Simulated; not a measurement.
# Sn2Na2Mg2Pd2C, a composed functional: a self-consistent calculation at fixed positions

Program: an electronic-structure code (development build), plane waves with its own PAW datasets. The cell is a crystal's, with a point defect. It was generated, and needn't be a real material.

## Input

Lengths are in Å, energies in eV and positions fractional. Keys for the starting density, mixing and convergence are left out.

```yaml
crystal:
  lattice:
    - [-6.954145, 3.494487, 3.474418]
    - [3.459531, -0.03632, 3.475655]
    - [3.440512, 3.438667, -0.017301]
  atoms:
    - { symbol: Sn, position: [0.006576, 0.009991, 0.016533] }
    - { symbol: Sn, position: [0.505537, 0.546068, 0.473813] }
    - { symbol: Na, position: [0.368378, 0.122615, 0.127626] }
    - { symbol: Na, position: [0.875852, 0.616816, 0.625936] }
    - { symbol: Mg, position: [0.26315, 0.740234, 0.763827] }
    - { symbol: Mg, position: [0.753799, 0.229948, 0.277567] }
    - { symbol: Pd, position: [0.125091, 0.377428, 0.37747] }
    - { symbol: Pd, position: [0.627594, 0.86371, 0.867651] }
    - { symbol: C, position: [0.944269, 0.298483, 0.088289] }
kpoints:
  mp_grid: { grid: [3, 4, 4], shift: [0.0, 0.0, 0.0] }
magnetization:
  spin_polarized: false
scf:
  occupations: { method: fermi_dirac, width: 0.0627 }
  lower_state_search: "off"
hamiltonian:
  pseudopotentials: { kind: paw }
  xc: { exchange: { pbe: 0.78, rpw86: 0.22 }, correlation: lda }
basis:
  ecutwfc: 420
```

## Result

- Free energy: -33383.5025 eV per cell, -3709.2781 eV per atom (its zero depends on the PAW datasets)
- Energy extrapolated to zero smearing: -33383.4761 eV per cell
- Valence electrons: 106
- k-points at the start of the run: 26
- Spin: not polarised

Electrons near each atom are the smooth valence density's integral over a sphere (radii in Å: Sn 1.40, Na 1.40, Mg 1.40, Pd 1.40, C 1.06). The spheres may overlap, only waves up to 11 Å⁻¹ are summed, and the values aren't ionic charges.

| Atom | Electrons |
|---|---|
| Sn 1 | 12.72 |
| Sn 2 | 12.29 |
| Na 3 | 8.43 |
| Na 4 | 8.66 |
| Mg 5 | 8.84 |
| Mg 6 | 9.20 |
| Pd 7 | 17.56 |
| Pd 8 | 17.22 |
| C 9 | 4.21 |

Long-wave Fourier components of the smooth valence density, as its integral over the cell times exp(-iG·r), in electrons:

| h k l | d, Å | Re | Im |
|---|---|---|---|
| 1 0 0 | 8.031 | 3.39 | 1.21 |
| 0 1 0 | 4.204 | -1.14 | 0.01 |
| 0 0 1 | 4.171 | 1.44 | -3.67 |
| 1 -1 -1 | 4.158 | -0.34 | 0.16 |
| 1 -1 0 | 4.030 | 3.03 | 20.9 |
| 2 0 0 | 4.015 | 5.65 | -11.2 |
| 1 0 -1 | 4.000 | 7.24 | 13.2 |
| 0 1 1 | 3.974 | 0.81 | 8.83 |
| 1 1 0 | 3.480 | -6.91 | -7.39 |
| 2 -1 -1 | 3.463 | -9.36 | 1.42 |
| 1 0 1 | 3.461 | -4.14 | -3.63 |
| 2 -1 0 | 3.201 | -3.31 | -0.47 |
| 2 0 -1 | 3.186 | 1.25 | 5.02 |
| 1 1 1 | 3.165 | 0.20 | -4.08 |

This state isn't known to be the ground state.
